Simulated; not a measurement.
# F2O2KBi, PBE: a self-consistent calculation at fixed positions

Program: an electronic-structure code (development build), plane waves with its own PAW datasets. The cell is a known structure type with other elements put in, at an estimated volume, with no exact symmetry. It was generated, and needn't be a real material.

## Input

Lengths are in Å, energies in eV and positions fractional. Keys for the starting density, mixing and convergence are left out.

```yaml
crystal:
  lattice:
    - [1.38266869, -4.10433705, 0.0558315]
    - [-0.02415001, 2.3141061, -3.75400483]
    - [5.71812263, 4.09035557, -0.01884011]
  atoms:
    - { symbol: F, position: [0.336679, 0.692782, 0.075861] }
    - { symbol: F, position: [0.628974, 0.403937, 0.938284] }
    - { symbol: O, position: [0.085658, 0.89293, 0.308025] }
    - { symbol: O, position: [0.919662, 0.111035, 0.688236] }
    - { symbol: K, position: [0.503956, 0.458328, 0.512278] }
    - { symbol: Bi, position: [0.044543, 0.036968, 0.984905] }
kpoints:
  mp_grid: { grid: [5, 5, 3], shift: [0.5, 0.5, 0.5] }
magnetization:
  spin_polarized: false
scf:
  occupations: { method: fermi_dirac }
  lower_state_search: "off"
hamiltonian:
  pseudopotentials: { kind: paw }
  xc: pbe
basis:
  ecutwfc: 420
```

## Result

- Free energy: -16683.9729 eV per cell, -2780.6621 eV per atom (its zero depends on the PAW datasets)
- Energy extrapolated to zero smearing: -16683.9591 eV per cell
- Valence electrons: 50
- k-points at the start of the run: 38
- Spin: not polarised

Electrons near each atom are the smooth valence density's integral over a sphere (radii in Å: F 0.96, O 0.95, K 1.40, Bi 1.40). The spheres may overlap, only waves up to 11 Å⁻¹ are summed, and the values aren't ionic charges.

| Atom | Electrons |
|---|---|
| F 1 | 6.65 |
| F 2 | 6.67 |
| O 3 | 5.41 |
| O 4 | 5.54 |
| K 5 | 7.85 |
| Bi 6 | 12.71 |

Long-wave Fourier components of the smooth valence density, as its integral over the cell times exp(-iG·r), in electrons:

| h k l | d, Å | Re | Im |
|---|---|---|---|
| 0 0 1 | 6.605 | 12.7 | 1.13 |
| 0 1 0 | 3.726 | 3.99 | -1.61 |
| 1 -1 -1 | 3.715 | 3.91 | -3.59 |
| 1 0 0 | 3.673 | 4.33 | -3.30 |
| 1 -1 0 | 3.568 | 15.4 | -3.22 |
| 0 1 1 | 3.542 | 15.1 | 0.79 |
| 1 0 -1 | 3.466 | 12.8 | -3.37 |
| 0 0 2 | 3.303 | 14.0 | -0.11 |
| 0 1 -1 | 3.013 | -5.07 | 1.92 |
| 1 0 1 | 3.004 | -3.94 | -2.52 |
| 1 -1 -2 | 2.986 | -4.10 | -7.01 |
| 1 -1 1 | 2.768 | -4.00 | 2.65 |
| 0 1 2 | 2.740 | -4.01 | -1.68 |
| 1 0 -2 | 2.690 | -4.31 | -2.95 |

This state isn't known to be the ground state.
